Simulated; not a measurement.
# O10La3Te2, r2SCAN: a self-consistent calculation at fixed positions

Program: an electronic-structure code (development build), plane waves with its own PAW datasets. The cell is a known structure type with other elements put in, then strained and with its atoms displaced. It was generated, and needn't be a real material.

## Input

Lengths are in Å, energies in eV and positions fractional. Keys for the starting density, mixing and convergence are left out.

```yaml
crystal:
  lattice:
    - [4.202995, 4.096702, -0.027941]
    - [4.264331, -4.158312, -0.007287]
    - [3.304081, -0.006962, -6.903291]
  atoms:
    - { symbol: O, position: [0.691644, 0.662132, 0.520574] }
    - { symbol: O, position: [0.332586, 0.323443, 0.477217] }
    - { symbol: O, position: [0.905699, 0.889279, 0.720475] }
    - { symbol: O, position: [0.111292, 0.112132, 0.271647] }
    - { symbol: La, position: [0.263747, 0.773738, 0.486464] }
    - { symbol: La, position: [0.74281, 0.245882, 0.499937] }
    - { symbol: O, position: [0.41463, 0.860438, 0.801006] }
    - { symbol: O, position: [0.123161, 0.601979, 0.217128] }
    - { symbol: O, position: [0.626965, 0.16482, 0.188419] }
    - { symbol: O, position: [0.854772, 0.416673, 0.785373] }
    - { symbol: La, position: [0.972041, 0.992782, 0.999061] }
    - { symbol: Te, position: [0.631044, 0.634559, 0.823033] }
    - { symbol: Te, position: [0.345197, 0.386406, 0.188041] }
    - { symbol: O, position: [0.629351, 0.629856, 0.077959] }
    - { symbol: O, position: [0.335445, 0.383403, 0.897652] }
kpoints:
  mp_grid: { grid: [3, 3, 3], shift: [0.0, 0.0, 0.0] }
magnetization:
  spin_polarized: false
scf:
  occupations: { method: tetrahedron }
  lower_state_search: "off"
hamiltonian:
  pseudopotentials: { kind: paw }
  xc: r2scan
basis:
  ecutwfc: 500
```

## Result

- Free energy: -38476.1888 eV per cell, -2565.0793 eV per atom (its zero depends on the PAW datasets)
- Valence electrons: 125
- k-points at the start of the run: 14
- Spin: not polarised

Electrons near each atom are the smooth valence density's integral over a sphere (radii in Å: O 0.95, La 1.40, Te 1.40). The spheres may overlap, only waves up to 11 Å⁻¹ are summed, and the values aren't ionic charges.

| Atom | Electrons |
|---|---|
| O 1 | 5.62 |
| O 2 | 5.64 |
| O 3 | 5.73 |
| O 4 | 5.74 |
| La 5 | 7.97 |
| La 6 | 8.00 |
| O 7 | 5.76 |
| O 8 | 5.79 |
| O 9 | 5.64 |
| O 10 | 5.75 |
| La 11 | 7.94 |
| Te 12 | 15.14 |
| Te 13 | 14.89 |
| O 14 | 5.80 |
| O 15 | 5.59 |

Long-wave Fourier components of the smooth valence density, as its integral over the cell times exp(-iG·r), in electrons:

| h k l | d, Å | Re | Im |
|---|---|---|---|
| 0 0 1 | 6.889 | 5.68 | -0.36 |
| 0 1 0 | 5.643 | -17.4 | 1.44 |
| 1 0 0 | 5.557 | -13.5 | 0.99 |
| 0 1 1 | 5.266 | -26.3 | 2.58 |
| 1 0 1 | 5.221 | -25.7 | -0.63 |
| 1 1 1 | 4.198 | 23.5 | -1.13 |
| 1 -1 0 | 4.127 | 27.2 | 2.41 |
| 1 1 0 | 3.811 | 8.02 | 0.29 |
| 0 1 -1 | 3.810 | 15.7 | 0.65 |
| 1 0 -1 | 3.774 | 17.3 | 2.76 |
| 1 -1 1 | 3.548 | 16.5 | 5.66 |
| 1 -1 -1 | 3.533 | 12.9 | 3.24 |
| 0 1 2 | 3.474 | -0.41 | -0.10 |
| 1 0 2 | 3.468 | -0.64 | 1.19 |

This state isn't known to be the ground state.
